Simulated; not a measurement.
# Hf2B2Os2, r2SCAN: a self-consistent calculation at fixed positions

Program: an electronic-structure code (development build), plane waves with its own PAW datasets. The cell is a known structure type with other elements put in, at an estimated volume. It was generated, and needn't be a real material.

## Input

Lengths are in Å, energies in eV and positions fractional. Keys for the starting density, mixing and convergence are left out.

```yaml
crystal:
  lattice:
    - [3.0552483, 0.0, 0.0]
    - [0.0, 3.0552483, 0.0]
    - [0.0, 0.0, 8.10015385]
  atoms:
    - { symbol: Hf, position: [0.0, 0.5, 0.217] }
    - { symbol: Hf, position: [0.5, 0.0, 0.783] }
    - { symbol: B, position: [0.0, 0.0, 0.0] }
    - { symbol: B, position: [0.5, 0.5, 0.0] }
    - { symbol: Os, position: [0.0, 0.5, 0.645] }
    - { symbol: Os, position: [0.5, 0.0, 0.355] }
kpoints:
  mp_grid: { grid: [6, 6, 3], shift: [0.5, 0.5, 0.5] }
magnetization:
  spin_polarized: false
scf:
  occupations: { method: fermi_dirac, width: 0.0362 }
  lower_state_search: "off"
hamiltonian:
  pseudopotentials: { kind: paw }
  xc: r2scan
basis:
  ecutwfc: 500
```

## Result

- Free energy: -54566.9911 eV per cell, -9094.4985 eV per atom (its zero depends on the PAW datasets)
- Energy extrapolated to zero smearing: -54566.9799 eV per cell
- Valence electrons: 90
- k-points at the start of the run: 12
- Spin: not polarised

Electrons near each atom are the smooth valence density's integral over a sphere (radii in Å: Hf 1.40, B 1.15, Os 1.40). The spheres may overlap, only waves up to 11 Å⁻¹ are summed, and the values aren't ionic charges.

| Atom | Electrons |
|---|---|
| Hf 1 | 25.24 |
| Hf 2 | 25.24 |
| B 3 | 2.89 |
| B 4 | 2.89 |
| Os 5 | 15.36 |
| Os 6 | 15.36 |

Long-wave Fourier components of the smooth valence density, as its integral over the cell times exp(-iG·r), in electrons:

| h k l | d, Å | Re | Im |
|---|---|---|---|
| 0 0 1 | 8.100 | -2.59 | 0.00 |
| 0 0 2 | 4.050 | -39.7 | 0.00 |
| 0 1 1 | 2.859 | 0.00 | 19.4 |
| 0 1 -1 | 2.859 | 0.00 | -19.4 |
| 1 0 1 | 2.859 | 0.00 | -19.4 |
| 1 0 -1 | 2.859 | 0.00 | 19.4 |
| 0 0 3 | 2.700 | -1.72 | 0.00 |
| 0 1 2 | 2.439 | 0.00 | 25.8 |
| 0 1 -2 | 2.439 | 0.00 | -25.8 |
| 1 0 2 | 2.439 | 0.00 | -25.8 |
| 1 0 -2 | 2.439 | 0.00 | 25.8 |
| 1 1 0 | 2.160 | -37.0 | 0.00 |
| 1 -1 0 | 2.160 | -37.0 | 0.00 |
| 1 1 1 | 2.087 | 2.56 | 0.00 |

This state isn't known to be the ground state.
